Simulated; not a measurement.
# PSe3Na3, HSE06: a self-consistent calculation at fixed positions

Program: an electronic-structure code (development build), plane waves with its own PAW datasets. The cell is a crystal's, with a point defect. It was generated, and needn't be a real material.

## Input

Lengths are in Å, energies in eV and positions fractional. Keys for the starting density, mixing and convergence are left out.

```yaml
crystal:
  lattice:
    - [-3.617129, 3.606584, 3.616568]
    - [3.590828, -3.608025, 3.591708]
    - [3.615535, 3.606431, -3.618009]
  atoms:
    - { symbol: P, position: [0.002194, 0.024733, 0.998223] }
    - { symbol: Se, position: [0.378203, 0.393831, 0.370809] }
    - { symbol: Se, position: [0.009359, 0.030296, 0.624763] }
    - { symbol: Se, position: [0.002374, 0.621854, 0.984074] }
    - { symbol: Na, position: [0.977064, 0.484909, 0.489553] }
    - { symbol: Na, position: [0.498649, 0.000909, 0.501089] }
    - { symbol: Na, position: [0.508018, 0.508963, 0.015915] }
kpoints:
  mp_grid: { grid: [2, 2, 2], shift: [0, 0, 0] }
magnetization:
  spin_polarized: false
scf:
  occupations: { method: fermi_dirac }
hamiltonian:
  pseudopotentials: { kind: paw }
  xc: hse06
total_charge: 2
basis:
  ecutwfc: 420
```

## Result

The hybrid ran on the mesh above. Its free energy and density were then corrected to a 4×4×4 mesh, by adding the change that a PBE run showed between the two meshes.

- Free energy: -21639.4971 eV per cell, -3091.3567 eV per atom (its zero depends on the PAW datasets)
- Valence electrons: 78
- k-points at the start of the run: 8
- Spin: not polarised

Electrons near each atom are the smooth valence density's integral over a sphere (radii in Å: P 1.39, Se 1.40, Na 1.40). The spheres may overlap, only waves up to 11 Å⁻¹ are summed, and the values aren't ionic charges.

| Atom | Electrons |
|---|---|
| P 1 | 4.16 |
| Se 2 | 14.80 |
| Se 3 | 14.76 |
| Se 4 | 14.68 |
| Na 5 | 8.16 |
| Na 6 | 8.14 |
| Na 7 | 8.17 |

Long-wave Fourier components of the smooth valence density, as its integral over the cell times exp(-iG·r), in electrons:

| h k l | d, Å | Re | Im |
|---|---|---|---|
| 1 0 -1 | 5.115 | 12.7 | -12.4 |
| 0 1 -1 | 5.100 | -11.3 | 0.15 |
| 1 -1 0 | 5.099 | 12.8 | -6.29 |
| 1 0 0 | 5.098 | 13.0 | -9.25 |
| 0 0 1 | 5.097 | -10.0 | -0.08 |
| 0 1 0 | 5.078 | -11.8 | -2.42 |
| 1 -1 1 | 3.607 | -1.37 | -10.8 |
| 1 1 -1 | 3.604 | -4.33 | -3.11 |
| 1 -1 -1 | 3.603 | -2.47 | -7.95 |
| 1 1 -2 | 2.950 | 2.02 | 16.8 |
| 2 -1 -1 | 2.950 | -10.1 | -13.5 |
| 2 0 -1 | 2.950 | -10.8 | -16.7 |
| 1 0 -2 | 2.950 | -1.02 | 15.6 |
| 2 -1 0 | 2.947 | -9.21 | -15.2 |

This state isn't known to be the ground state.
